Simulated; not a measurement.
# LaS2Rb, PBE0: a self-consistent calculation at fixed positions

Program: an electronic-structure code (development build), plane waves with its own PAW datasets. The cell matches entry 4030785 of the Crystallography Open Database, at 1.024 times its volume per atom.

## Input

Lengths are in Å, energies in eV and positions fractional. Keys for the starting density, mixing and convergence are left out.

```yaml
crystal:
  lattice:
    - [4.329508, 0.0, 0.0]
    - [-2.164754, 3.749469, 0.0]
    - [-2.164754, 1.249823, 7.702947]
  atoms:
    - { symbol: La, position: [0.5, 0.5, 0.5] }
    - { symbol: S, position: [0.2337, 0.7663, 0.7011] }
    - { symbol: S, position: [0.7663, 0.2337, 0.2989] }
    - { symbol: Rb, position: [0.0, 0.0, 0.0] }
kpoints:
  mp_grid: { grid: [3, 3, 2], shift: [0, 0, 0] }
magnetization:
  spin_polarized: false
scf:
  occupations: { method: gaussian, width: 0.0461 }
hamiltonian:
  pseudopotentials: { kind: paw }
  xc: pbe0
basis:
  ecutwfc: 420
```

## Result

The hybrid ran on the mesh above. Its free energy and density were then corrected to a 5×5×3 mesh, by adding the change that a PBE run showed between the two meshes.

- Free energy: -11336.8267 eV per cell, -2834.2067 eV per atom (its zero depends on the PAW datasets)
- Valence electrons: 32
- k-points at the start of the run: 8
- Spin: not polarised

Electrons near each atom are the smooth valence density's integral over a sphere (radii in Å: La 1.40, S 1.32, Rb 1.40). The spheres may overlap, only waves up to 11 Å⁻¹ are summed, and the values aren't ionic charges.

| Atom | Electrons |
|---|---|
| La 1 | 8.07 |
| S 2 | 5.36 |
| S 3 | 5.36 |
| Rb 4 | 7.47 |

Long-wave Fourier components of the smooth valence density, as its integral over the cell times exp(-iG·r), in electrons:

| h k l | d, Å | Re | Im |
|---|---|---|---|
| 0 0 1 | 7.703 | -4.65 | 0.00 |
| 0 0 2 | 3.852 | 4.76 | 0.00 |
| 0 1 0 | 3.701 | 0.71 | 0.00 |
| 1 0 0 | 3.701 | 0.71 | 0.00 |
| 1 -1 -1 | 3.701 | 0.71 | 0.00 |
| 0 1 1 | 3.566 | 3.30 | 0.00 |
| 1 0 -1 | 3.566 | 3.30 | 0.00 |
| 1 -1 0 | 3.566 | 3.30 | 0.00 |
| 0 1 -1 | 3.145 | 14.1 | 0.00 |
| 1 0 1 | 3.145 | 14.1 | 0.00 |
| 1 -1 -2 | 3.145 | 14.1 | 0.00 |
| 1 -1 1 | 2.912 | 2.74 | 0.00 |
| 0 1 2 | 2.912 | 2.74 | 0.00 |
| 1 0 -2 | 2.912 | 2.74 | 0.00 |

This state isn't known to be the ground state.
